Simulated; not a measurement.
# F6CoSn, PBE: a self-consistent calculation at fixed positions

Program: an electronic-structure code (development build), plane waves with its own PAW datasets. The cell is disordered. It was generated, and needn't be a real material.

## Input

Lengths are in Å, energies in eV and positions fractional. Keys for the starting density, mixing and convergence are left out.

```yaml
crystal:
  lattice:
    - [4.517021, -0.142599, 0.40794]
    - [1.347668, 4.606854, 0.14872]
    - [0.993205, -0.590523, 5.490903]
  atoms:
    - { symbol: F, position: [0.44679, 0.013508, 0.53444] }
    - { symbol: F, position: [0.390368, 0.124901, 0.114125] }
    - { symbol: F, position: [0.446148, 0.741254, 0.259497] }
    - { symbol: F, position: [0.602469, 0.217789, 0.771165] }
    - { symbol: F, position: [0.130105, 0.311226, 0.803574] }
    - { symbol: F, position: [0.678923, 0.568834, 0.914309] }
    - { symbol: Co, position: [0.11024, 0.822012, 0.913352] }
    - { symbol: Sn, position: [0.943215, 0.54131, 0.42832] }
kpoints:
  mp_grid: { grid: [4, 4, 4], shift: [0.0, 0.5, 0.5] }
magnetization:
  spin_polarized: false
scf:
  occupations: { method: fermi_dirac }
  lower_state_search: "off"
hamiltonian:
  pseudopotentials: { kind: paw }
  xc: pbe
basis:
  ecutwfc: 420
```

## Result

- Free energy: -15984.9730 eV per cell, -1998.1216 eV per atom (its zero depends on the PAW datasets)
- Energy extrapolated to zero smearing: -15984.6770 eV per cell
- Valence electrons: 73
- k-points at the start of the run: 32
- Spin: not polarised

Electrons near each atom are the smooth valence density's integral over a sphere (radii in Å: F 0.96, Co 1.39, Sn 1.40). The spheres may overlap, only waves up to 11 Å⁻¹ are summed, and the values aren't ionic charges.

| Atom | Electrons |
|---|---|
| F 1 | 6.51 |
| F 2 | 6.53 |
| F 3 | 6.54 |
| F 4 | 6.48 |
| F 5 | 6.55 |
| F 6 | 6.52 |
| Co 7 | 15.53 |
| Sn 8 | 11.73 |

Long-wave Fourier components of the smooth valence density, as the integral over the cell of the density times exp(-iG·r), in electrons:

| h k l | d, Å | Re | Im |
|---|---|---|---|
| 0 0 1 | 5.382 | 9.59 | 9.43 |
| 0 1 0 | 4.626 | -0.22 | 7.63 |
| 1 0 0 | 4.213 | 0.42 | -8.81 |
| 1 0 1 | 3.893 | 1.51 | -0.77 |
| 0 1 -1 | 3.685 | -2.24 | 2.62 |
| 1 1 0 | 3.636 | -9.20 | -4.33 |
| 0 1 1 | 3.355 | 12.3 | 6.62 |
| 1 1 1 | 3.281 | 9.51 | 10.3 |
| 1 0 -1 | 2.940 | 2.64 | -13.2 |
| 1 1 -1 | 2.802 | 23.0 | -4.63 |
| 1 -1 0 | 2.768 | -13.4 | -20.3 |
| 1 -1 1 | 2.747 | 17.6 | -7.68 |
| 0 0 2 | 2.691 | 3.74 | 18.5 |
| 1 0 2 | 2.629 | 6.84 | 17.6 |

This state isn't known to be the ground state. Spin polarisation was switched off, and a magnetic state may lie much lower.
